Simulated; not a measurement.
# HgTi, HSE06: a self-consistent calculation at fixed positions

Program: an electronic-structure code (development build), plane waves with its own PAW datasets. The cell matches entry 1522697 of the Crystallography Open Database, at 0.996 times its volume per atom.

## Input

Lengths are in Å, energies in eV and positions fractional. Keys for the starting density, mixing and convergence are left out.

```yaml
crystal:
  lattice:
    - [3.004923, 0.0, 0.0]
    - [0.0, 3.004923, 0.0]
    - [0.0, 0.0, 4.035525]
  atoms:
    - { symbol: Hg, position: [0.0, 0.0, 0.0], spin: 0.0 }
    - { symbol: Ti, position: [0.5, 0.5, 0.5], spin: 1.0 }
kpoints:
  mp_grid: { grid: [6, 6, 5], shift: [0, 0, 0] }
magnetization:
  spin_polarized: true
scf:
  occupations: { method: fermi_dirac, width: 0.0101 }
hamiltonian:
  pseudopotentials: { kind: paw }
  xc: hse06
basis:
  ecutwfc: 420
```

## Result

- Free energy: -16315.9394 eV per cell, -8157.9697 eV per atom (its zero depends on the PAW datasets)
- Energy extrapolated to zero smearing: -16315.9390 eV per cell
- Valence electrons: 32
- k-points at the start of the run: 30
- Spin: collinear
- Total spin moment of the cell: about 1.1 μB

Electrons near each atom are the smooth valence density's integral over a sphere (radii in Å: Hg 1.40, Ti 1.40). The spheres may overlap, only waves up to 11 Å⁻¹ are summed, and the values aren't ionic charges. The spin moments are the program's own, from other spheres that don't overlap.

| Atom | Electrons | Spin moment, μB |
|---|---|---|
| Hg 1 | 18.85 | 0.01 |
| Ti 2 | 10.71 | 0.85 |

Long-wave Fourier components of the smooth valence density, as its integral over the cell times exp(-iG·r), in electrons:

| h k l | d, Å | Re | Im |
|---|---|---|---|
| 0 0 1 | 4.035 | 6.38 | 0.00 |
| 0 1 0 | 3.005 | 5.35 | 0.00 |
| 1 0 0 | 3.005 | 5.35 | 0.00 |
| 0 1 1 | 2.410 | 15.9 | 0.00 |
| 0 1 -1 | 2.410 | 15.9 | 0.00 |
| 1 0 1 | 2.410 | 15.9 | 0.00 |
| 1 0 -1 | 2.410 | 15.9 | 0.00 |
| 1 1 0 | 2.125 | 13.6 | 0.00 |
| 1 -1 0 | 2.125 | 13.6 | 0.00 |
| 0 0 2 | 2.018 | 12.7 | 0.00 |
| 1 1 1 | 1.880 | 2.50 | 0.00 |
| 1 1 -1 | 1.880 | 2.50 | 0.00 |
| 1 -1 1 | 1.880 | 2.50 | 0.00 |
| 1 -1 -1 | 1.880 | 2.50 | 0.00 |

This state isn't known to be the ground state.
